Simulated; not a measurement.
# Rb2Te2Au2, PBE: a self-consistent calculation at fixed positions

Program: an electronic-structure code (development build), plane waves with its own PAW datasets. The cell is strained, with displaced atoms. It was generated, and needn't be a real material.

## Input

Lengths are in Å, energies in eV and positions fractional. Keys for the starting density, mixing and convergence are left out.

```yaml
crystal:
  lattice:
    - [4.716155, 0.001029, -0.000784]
    - [-2.357186, 4.087641, -0.000292]
    - [-0.001738, -0.001751, 10.458253]
  atoms:
    - { symbol: Rb, position: [0.012656, 0.949902, 0.972724] }
    - { symbol: Rb, position: [0.977691, 0.949764, 0.505286] }
    - { symbol: Te, position: [0.363677, 0.728102, 0.752606] }
    - { symbol: Te, position: [0.64973, 0.371403, 0.260243] }
    - { symbol: Au, position: [0.358325, 0.650667, 0.267736] }
    - { symbol: Au, position: [0.602296, 0.296204, 0.745793] }
kpoints:
  mp_grid: { grid: [5, 5, 2], shift: [0.0, 0.0, 0.5] }
magnetization:
  spin_polarized: false
scf:
  occupations: { method: fermi_dirac, width: 0.0738 }
  lower_state_search: "off"
hamiltonian:
  pseudopotentials: { kind: paw }
  xc: pbe
basis:
  ecutwfc: 420
```

## Result

- Free energy: -46795.6874 eV per cell, -7799.2812 eV per atom (its zero depends on the PAW datasets)
- Energy extrapolated to zero smearing: -46795.6831 eV per cell
- Valence electrons: 88
- k-points at the start of the run: 25
- Spin: not polarised

Electrons near each atom are the smooth valence density's integral over a sphere (radii in Å: Rb 1.40, Te 1.40, Au 1.40). The spheres may overlap, only waves up to 11 Å⁻¹ are summed, and the values aren't ionic charges.

| Atom | Electrons |
|---|---|
| Rb 1 | 7.48 |
| Rb 2 | 7.48 |
| Te 3 | 14.36 |
| Te 4 | 14.30 |
| Au 5 | 17.98 |
| Au 6 | 18.02 |

Long-wave Fourier components of the smooth valence density, as the integral over the cell of the density times exp(-iG·r), in electrons:

| h k l | d, Å | Re | Im |
|---|---|---|---|
| 0 0 1 | 10.458 | -3.37 | 1.79 |
| 0 0 2 | 5.229 | -45.1 | 6.63 |
| 0 1 0 | 4.088 | -11.5 | 4.57 |
| 1 0 0 | 4.086 | -24.1 | -1.63 |
| 1 -1 0 | 4.085 | -7.79 | -5.51 |
| 0 1 -1 | 3.808 | -3.54 | -11.6 |
| 0 1 1 | 3.807 | 6.36 | 11.2 |
| 1 0 -1 | 3.807 | 2.97 | 1.19 |
| 1 0 1 | 3.805 | 0.07 | -3.00 |
| 1 -1 -1 | 3.805 | -7.17 | 4.21 |
| 1 -1 1 | 3.804 | 7.42 | -7.01 |
| 0 0 3 | 3.486 | 6.21 | 2.01 |
| 0 1 -2 | 3.221 | 29.8 | 3.28 |
| 1 0 -2 | 3.220 | 36.7 | 2.79 |

This state isn't known to be the ground state.
